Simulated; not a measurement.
# Pt4Sb8, r2SCAN: a self-consistent calculation at fixed positions

Program: an electronic-structure code (development build), plane waves with its own PAW datasets. The cell is disordered. It was generated, and needn't be a real material.

## Input

Lengths are in Å, energies in eV and positions fractional. Keys for the starting density, mixing and convergence are left out.

```yaml
crystal:
  lattice:
    - [5.726002, 0.645091, 1.464498]
    - [0.323713, 6.132187, 0.045636]
    - [-0.55509, -0.90293, 7.644135]
  atoms:
    - { symbol: Pt, position: [0.900166, 0.062506, 0.753764] }
    - { symbol: Pt, position: [0.480755, 0.01356, 0.966588] }
    - { symbol: Pt, position: [0.659106, 0.828115, 0.236798] }
    - { symbol: Pt, position: [0.358125, 0.561058, 0.555526] }
    - { symbol: Sb, position: [0.59605, 0.340211, 0.206603] }
    - { symbol: Sb, position: [0.478697, 0.117097, 0.628946] }
    - { symbol: Sb, position: [0.097692, 0.352548, 0.962375] }
    - { symbol: Sb, position: [0.825053, 0.347283, 0.503223] }
    - { symbol: Sb, position: [0.081, 0.821489, 0.999693] }
    - { symbol: Sb, position: [0.195629, 0.987322, 0.405711] }
    - { symbol: Sb, position: [0.533429, 0.540755, 0.895356] }
    - { symbol: Sb, position: [0.076266, 0.588637, 0.296673] }
kpoints:
  mp_grid: { grid: [3, 3, 3], shift: [0.0, 0.5, 0.0] }
magnetization:
  spin_polarized: false
scf:
  occupations: { method: fermi_dirac, width: 0.1498 }
  lower_state_search: "off"
hamiltonian:
  pseudopotentials: { kind: paw }
  xc: r2scan
basis:
  ecutwfc: 500
```

## Result

- Free energy: -102135.9134 eV per cell, -8511.3261 eV per atom (its zero depends on the PAW datasets)
- Energy extrapolated to zero smearing: -102135.6841 eV per cell
- Valence electrons: 192
- k-points at the start of the run: 14
- Spin: not polarised

Electrons near each atom are the smooth valence density's integral over a sphere (radii in Å: Pt 1.40, Sb 1.40). The spheres may overlap, only waves up to 11 Å⁻¹ are summed, and the values aren't ionic charges.

| Atom | Electrons |
|---|---|
| Pt 1 | 16.98 |
| Pt 2 | 17.01 |
| Pt 3 | 16.94 |
| Pt 4 | 16.91 |
| Sb 5 | 13.10 |
| Sb 6 | 13.16 |
| Sb 7 | 13.16 |
| Sb 8 | 13.26 |
| Sb 9 | 13.17 |
| Sb 10 | 13.21 |
| Sb 11 | 13.08 |
| Sb 12 | 13.31 |

Long-wave Fourier components of the smooth valence density, as its integral over the cell times exp(-iG·r), in electrons:

| h k l | d, Å | Re | Im |
|---|---|---|---|
| 0 0 1 | 7.537 | 5.43 | -2.84 |
| 0 1 0 | 5.998 | 5.73 | -5.04 |
| 1 0 0 | 5.768 | -13.8 | -3.49 |
| 0 1 -1 | 5.059 | -11.0 | -3.55 |
| 1 0 1 | 5.050 | 2.47 | 0.55 |
| 1 1 0 | 4.599 | 12.0 | 6.79 |
| 0 1 1 | 4.397 | 28.3 | 19.2 |
| 1 0 -1 | 4.221 | -5.34 | 5.00 |
| 1 1 1 | 3.992 | -16.2 | 22.5 |
| 1 1 -1 | 3.863 | -17.1 | -13.3 |
| 1 -1 0 | 3.823 | -11.5 | 2.03 |
| 0 0 2 | 3.768 | 14.5 | 9.44 |
| 1 -1 1 | 3.747 | -9.18 | 8.83 |
| 1 0 2 | 3.459 | 8.17 | -13.4 |

This state isn't known to be the ground state.
